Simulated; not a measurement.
# HgS4Cd, a composed functional: a self-consistent calculation at fixed positions

Program: an electronic-structure code (development build), plane waves with its own PAW datasets. The cell is strained, with displaced atoms. It was generated, and needn't be a real material.

## Input

Lengths are in Å, energies in eV and positions fractional. Keys for the starting density, mixing and convergence are left out.

```yaml
crystal:
  lattice:
    - [0.001989, -0.030721, 4.375843]
    - [5.810336, -5.852541, 2.231282]
    - [5.811786, 5.855979, -2.22601]
  atoms:
    - { symbol: Hg, position: [0.974608, 0.005288, 0.993757] }
    - { symbol: S, position: [0.425539, 0.008727, 0.293035] }
    - { symbol: S, position: [0.53988, 0.279073, 0.974177] }
    - { symbol: S, position: [0.116951, 0.977458, 0.70333] }
    - { symbol: S, position: [0.840184, 0.706028, 0.013067] }
    - { symbol: Cd, position: [0.747374, 0.509505, 0.498106] }
kpoints:
  mp_grid: { grid: [5, 3, 3], shift: [0.0, 0.5, 0.5] }
magnetization:
  spin_polarized: false
scf:
  occupations: { method: gaussian, width: 0.1885 }
  lower_state_search: "off"
hamiltonian:
  pseudopotentials: { kind: paw }
  xc: { exchange: { b88: 0.15, rpw86: 0.85 }, correlation: pbe }
basis:
  ecutwfc: 420
```

## Result

- Free energy: -25836.4858 eV per cell, -4306.0810 eV per atom (its zero depends on the PAW datasets)
- Energy extrapolated to zero smearing: -25836.2799 eV per cell
- Valence electrons: 64
- k-points at the start of the run: 23
- Spin: not polarised

Electrons near each atom are the smooth valence density's integral over a sphere (radii in Å: Hg 1.40, S 1.32, Cd 1.40). The spheres may overlap, only waves up to 11 Å⁻¹ are summed, and the values aren't ionic charges.

| Atom | Electrons |
|---|---|
| Hg 1 | 18.39 |
| S 2 | 4.78 |
| S 3 | 4.84 |
| S 4 | 4.80 |
| S 5 | 4.78 |
| Cd 6 | 18.47 |

Long-wave Fourier components of the smooth valence density, as its integral over the cell times exp(-iG·r), in electrons:

| h k l | d, Å | Re | Im |
|---|---|---|---|
| 0 0 1 | 8.240 | 7.55 | 0.90 |
| 0 1 0 | 8.235 | 8.16 | 0.85 |
| 0 1 -1 | 5.838 | 29.7 | -2.59 |
| 0 1 1 | 5.811 | 30.2 | -1.03 |
| 0 0 2 | 4.120 | 31.8 | 2.01 |
| 0 2 0 | 4.117 | 31.4 | -2.90 |
| 1 1 -1 | 4.116 | 13.9 | 15.7 |
| 1 1 0 | 4.096 | 12.0 | -13.0 |
| 1 0 -1 | 4.094 | 12.7 | -13.8 |
| 1 0 0 | 4.079 | 12.5 | 18.1 |
| 0 1 -2 | 3.692 | -9.89 | -0.38 |
| 0 2 -1 | 3.690 | -6.95 | 0.12 |
| 0 1 2 | 3.678 | -6.00 | 0.84 |
| 0 2 1 | 3.676 | -10.0 | 0.08 |

This state isn't known to be the ground state.
